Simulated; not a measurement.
# DyPb3, PBE: a self-consistent calculation at fixed positions

Program: an electronic-structure code (development build), plane waves with its own PAW datasets. The cell is strained, with displaced atoms. It was generated, and needn't be a real material.

## Input

Lengths are in Å, energies in eV and positions fractional. Keys for the starting density, mixing and convergence are left out.

```yaml
crystal:
  lattice:
    - [4.763727, 0.099757, 0.029164]
    - [0.099757, 4.761219, -0.06411]
    - [0.029164, -0.06411, 4.862496]
  atoms:
    - { symbol: Dy, position: [0.025048, 0.008291, 0.982257] }
    - { symbol: Pb, position: [0.94984, 0.528903, 0.527444] }
    - { symbol: Pb, position: [0.519112, 0.955596, 0.470265] }
    - { symbol: Pb, position: [0.512776, 0.465589, 0.003287] }
kpoints:
  mp_grid: { grid: [4, 4, 4], shift: [0.5, 0.5, 0.5] }
magnetization:
  spin_polarized: false
scf:
  occupations: { method: fermi_dirac }
  lower_state_search: "off"
hamiltonian:
  pseudopotentials: { kind: paw }
  xc: pbe
basis:
  ecutwfc: 420
```

## Result

- Free energy: -46322.0927 eV per cell, -11580.5232 eV per atom (its zero depends on the PAW datasets)
- Energy extrapolated to zero smearing: -46321.7020 eV per cell
- Valence electrons: 62
- k-points at the start of the run: 32
- Spin: not polarised

Electrons near each atom are the smooth valence density's integral over a sphere (radii in Å: Dy 1.40, Pb 1.40). The spheres may overlap, only waves up to 11 Å⁻¹ are summed, and the values aren't ionic charges.

| Atom | Electrons |
|---|---|
| Dy 1 | 17.91 |
| Pb 2 | 12.13 |
| Pb 3 | 12.12 |
| Pb 4 | 12.10 |

Long-wave Fourier components of the smooth valence density, as its integral over the cell times exp(-iG·r), in electrons:

| h k l | d, Å | Re | Im |
|---|---|---|---|
| 0 0 1 | 4.861 | 5.80 | 1.45 |
| 1 0 0 | 4.760 | 4.94 | 2.85 |
| 0 1 0 | 4.757 | 5.53 | 1.70 |
| 0 1 -1 | 3.447 | 5.38 | -5.13 |
| 1 1 0 | 3.438 | 5.08 | -4.20 |
| 1 0 1 | 3.423 | 5.36 | -0.39 |
| 1 0 -1 | 3.379 | 5.36 | -9.59 |
| 0 1 1 | 3.355 | 5.74 | -7.43 |
| 1 -1 0 | 3.296 | 6.39 | -4.52 |
| 1 1 -1 | 2.820 | 32.1 | -0.83 |
| 1 1 1 | 2.793 | 32.2 | 1.69 |
| 1 -1 1 | 2.764 | 31.5 | -1.30 |
| 1 -1 -1 | 2.694 | 28.4 | -3.87 |
| 0 0 2 | 2.430 | 27.1 | 2.29 |

This state isn't known to be the ground state.
